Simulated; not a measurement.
# Gd3Ir8, PBE: a self-consistent calculation at fixed positions

Program: an electronic-structure code (development build), plane waves with its own PAW datasets. The cell is a crystal's, with a point defect. It was generated, and needn't be a real material.

## Input

Lengths are in Å, energies in eV and positions fractional. Keys for the starting density, mixing and convergence are left out.

```yaml
crystal:
  lattice:
    - [-3.767882, -0.049341, 3.70703]
    - [3.813673, -0.064052, 3.752821]
    - [-0.01471, 7.449382, -0.113393]
  atoms:
    - { symbol: Gd, position: [0.496543, 0.535616, 0.512005] }
    - { symbol: Gd, position: [0.969207, 0.492029, 0.241788] }
    - { symbol: Gd, position: [0.515603, 0.025197, 0.756015] }
    - { symbol: Ir, position: [0.001196, 0.222199, 0.630726] }
    - { symbol: Ir, position: [0.532782, 0.797413, 0.137122] }
    - { symbol: Ir, position: [0.22763, 0.519126, 0.873868] }
    - { symbol: Ir, position: [0.749484, 0.005185, 0.35662] }
    - { symbol: Ir, position: [0.272632, 0.983573, 0.366612] }
    - { symbol: Ir, position: [0.771549, 0.491619, 0.883127] }
    - { symbol: Ir, position: [0.014709, 0.714427, 0.643221] }
    - { symbol: Ir, position: [0.483775, 0.249674, 0.115354] }
kpoints:
  mp_grid: { grid: [4, 4, 3], shift: [0.0, 0.5, 0.0] }
magnetization:
  spin_polarized: false
scf:
  occupations: { method: fermi_dirac }
  lower_state_search: "off"
hamiltonian:
  pseudopotentials: { kind: paw }
  xc: pbe
basis:
  ecutwfc: 420
```

## Result

- Free energy: -123460.3039 eV per cell, -11223.6640 eV per atom (its zero depends on the PAW datasets)
- Energy extrapolated to zero smearing: -123459.0733 eV per cell
- Valence electrons: 190
- k-points at the start of the run: 24
- Spin: not polarised

Electrons near each atom are the smooth valence density's integral over a sphere (radii in Å: Gd 1.40, Ir 1.40). The spheres may overlap, only waves up to 11 Å⁻¹ are summed, and the values aren't ionic charges.

| Atom | Electrons |
|---|---|
| Gd 1 | 15.99 |
| Gd 2 | 15.94 |
| Gd 3 | 15.94 |
| Ir 4 | 16.07 |
| Ir 5 | 16.43 |
| Ir 6 | 16.29 |
| Ir 7 | 16.37 |
| Ir 8 | 16.18 |
| Ir 9 | 16.21 |
| Ir 10 | 16.26 |
| Ir 11 | 16.14 |

Long-wave Fourier components of the smooth valence density, as its integral over the cell times exp(-iG·r), in electrons:

| h k l | d, Å | Re | Im |
|---|---|---|---|
| 0 0 1 | 7.447 | -10.8 | 0.45 |
| 0 1 0 | 5.349 | -10.9 | 1.36 |
| 1 0 0 | 5.284 | -12.7 | 4.14 |
| 0 1 -1 | 4.395 | -21.3 | 11.5 |
| 1 0 -1 | 4.349 | -21.9 | -10.9 |
| 0 1 1 | 4.295 | -18.0 | -19.3 |
| 1 0 1 | 4.271 | -12.6 | 17.0 |
| 1 -1 0 | 3.791 | -22.9 | 1.00 |
| 1 1 0 | 3.728 | -19.6 | -0.85 |
| 0 0 2 | 3.723 | -19.2 | -2.10 |
| 1 -1 1 | 3.383 | -12.2 | -6.70 |
| 1 1 -1 | 3.375 | -11.4 | -0.23 |
| 1 -1 -1 | 3.373 | -13.1 | -3.65 |
| 1 1 1 | 3.294 | -23.4 | 9.95 |

This state isn't known to be the ground state.
